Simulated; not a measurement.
# Si4N6Na2, a composed functional: a self-consistent calculation at fixed positions

Program: an electronic-structure code (development build), plane waves with its own PAW datasets. The cell is disordered. It was generated, and needn't be a real material.

## Input

Lengths are in Å, energies in eV and positions fractional. Keys for the starting density, mixing and convergence are left out.

```yaml
crystal:
  lattice:
    - [4.613181, 0.593744, -0.045987]
    - [-0.294798, 5.169948, -0.067268]
    - [-0.23417, 0.439359, 5.500219]
  atoms:
    - { symbol: Si, position: [0.373222, 0.701909, 0.035733] }
    - { symbol: Si, position: [0.610815, 0.776073, 0.395109] }
    - { symbol: Si, position: [0.651085, 0.921197, 0.774786] }
    - { symbol: Si, position: [0.891364, 0.685308, 0.103393] }
    - { symbol: "N", position: [0.87808, 0.410125, 0.584707] }
    - { symbol: "N", position: [0.53647, 0.440705, 0.729424] }
    - { symbol: "N", position: [0.50985, 0.4275, 0.296094] }
    - { symbol: "N", position: [0.063334, 0.561369, 0.81515] }
    - { symbol: "N", position: [0.107259, 0.410093, 0.336001] }
    - { symbol: "N", position: [0.382884, 0.232357, 0.527709] }
    - { symbol: Na, position: [0.111991, 0.875637, 0.511049] }
    - { symbol: Na, position: [0.065696, 0.148431, 0.999661] }
kpoints:
  mp_grid: { grid: [4, 4, 3], shift: [0.0, 0.0, 0.5] }
magnetization:
  spin_polarized: false
scf:
  occupations: { method: fermi_dirac, width: 0.0211 }
  lower_state_search: "off"
hamiltonian:
  pseudopotentials: { kind: paw }
  xc: { exchange: slater, correlation: lda }
basis:
  ecutwfc: 420
```

## Result

- Free energy: -7594.2331 eV per cell, -632.8528 eV per atom (its zero depends on the PAW datasets)
- Energy extrapolated to zero smearing: -7594.2315 eV per cell
- Valence electrons: 64
- k-points at the start of the run: 26
- Spin: not polarised

Electrons near each atom are the smooth valence density's integral over a sphere (radii in Å: Si 1.40, N 1.02, Na 1.40). The spheres may overlap, only waves up to 11 Å⁻¹ are summed, and the values aren't ionic charges.

| Atom | Electrons |
|---|---|
| Si 1 | 4.10 |
| Si 2 | 3.98 |
| Si 3 | 3.63 |
| Si 4 | 4.31 |
| N 5 | 4.56 |
| N 6 | 4.51 |
| N 7 | 4.74 |
| N 8 | 4.77 |
| N 9 | 4.66 |
| N 10 | 4.60 |
| Na 11 | 8.81 |
| Na 12 | 8.64 |

Long-wave Fourier components of the smooth valence density, as the integral over the cell of the density times exp(-iG·r), in electrons:

| h k l | d, Å | Re | Im |
|---|---|---|---|
| 0 0 1 | 5.503 | -7.21 | 2.74 |
| 0 1 0 | 5.152 | -7.48 | -2.85 |
| 1 0 0 | 4.635 | 8.83 | -7.76 |
| 0 1 1 | 3.904 | 1.81 | -1.40 |
| 0 1 -1 | 3.633 | 2.58 | -1.58 |
| 1 0 -1 | 3.630 | 5.64 | 0.18 |
| 1 1 0 | 3.580 | 3.18 | -2.91 |
| 1 0 1 | 3.466 | 1.51 | 2.83 |
| 1 -1 0 | 3.325 | 6.69 | -4.86 |
| 1 1 1 | 3.020 | -2.62 | -4.90 |
| 1 1 -1 | 2.982 | -1.35 | -5.94 |
| 1 -1 -1 | 2.953 | 0.39 | 15.5 |
| 0 0 2 | 2.752 | 8.29 | 1.18 |
| 1 -1 1 | 2.750 | 6.59 | 7.65 |

This state isn't known to be the ground state.
